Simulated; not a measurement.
# CdSnNa2S4, a composed functional: a self-consistent calculation at fixed positions

Program: an electronic-structure code (development build), plane waves with its own PAW datasets. The cell is strained, with displaced atoms. It was generated, and needn't be a real material.

## Input

Lengths are in Å, energies in eV and positions fractional. Keys for the starting density, mixing and convergence are left out.

```yaml
crystal:
  lattice:
    - [4.53894, 4.541183, -0.131496]
    - [4.583471, -4.585056, -0.019822]
    - [4.64441, 0.033455, -4.72192]
  atoms:
    - { symbol: Cd, position: [0.984299, 0.970095, 0.538175] }
    - { symbol: Sn, position: [0.266294, 0.726915, 0.043437] }
    - { symbol: Na, position: [0.870018, 0.239201, 0.901346] }
    - { symbol: Na, position: [0.597787, 0.483156, 0.451223] }
    - { symbol: S, position: [0.591381, 0.829248, 0.020078] }
    - { symbol: S, position: [0.158799, 0.373021, 0.026719] }
    - { symbol: S, position: [0.360002, 0.111652, 0.479544] }
    - { symbol: S, position: [0.968652, 0.718986, 0.443885] }
kpoints:
  mp_grid: { grid: [2, 2, 3], shift: [0, 0, 0] }
magnetization:
  spin_polarized: false
scf:
  occupations: { method: fermi_dirac, width: 0.0235 }
hamiltonian:
  pseudopotentials: { kind: paw }
  xc: { preset: r2scan0, exx: 0.279 }
basis:
  ecutwfc: 500
```

## Result

The hybrid ran on the mesh above. Its free energy and density were then corrected to a 4×4×4 mesh, by adding the change that an r2SCAN run showed between the two meshes.

- Free energy: -20908.9880 eV per cell, -2613.6235 eV per atom (its zero depends on the PAW datasets)
- Valence electrons: 76
- k-points at the start of the run: 8
- Spin: not polarised

Electrons near each atom are the smooth valence density's integral over a sphere (radii in Å: Cd 1.40, Sn 1.40, Na 1.40, S 1.32). The spheres may overlap, only waves up to 11 Å⁻¹ are summed, and the values aren't ionic charges.

| Atom | Electrons |
|---|---|
| Cd 1 | 19.26 |
| Sn 2 | 12.50 |
| Na 3 | 8.25 |
| Na 4 | 8.28 |
| S 5 | 5.67 |
| S 6 | 5.31 |
| S 7 | 5.29 |
| S 8 | 5.85 |

Long-wave Fourier components of the smooth valence density, as the integral over the cell of the density times exp(-iG·r), in electrons:

| h k l | d, Å | Re | Im |
|---|---|---|---|
| 1 0 1 | 5.385 | -15.9 | -2.33 |
| 0 1 1 | 5.334 | -6.27 | 8.65 |
| 0 1 0 | 5.298 | 9.64 | 7.96 |
| 1 0 0 | 5.179 | 15.0 | -3.34 |
| 0 0 1 | 4.643 | -6.83 | -0.16 |
| 1 -1 0 | 4.562 | 8.01 | 1.46 |
| 1 1 1 | 4.559 | -7.04 | -4.03 |
| 1 1 2 | 3.311 | 22.9 | -1.62 |
| 1 -1 1 | 3.295 | -33.9 | 25.0 |
| 0 2 1 | 3.241 | -33.0 | 0.59 |
| 1 -1 -1 | 3.215 | -25.5 | 22.1 |
| 2 0 1 | 3.208 | -31.9 | 5.03 |
| 1 1 0 | 3.198 | 23.5 | -1.98 |
| 1 0 2 | 2.834 | -2.97 | -6.00 |

This state isn't known to be the ground state.
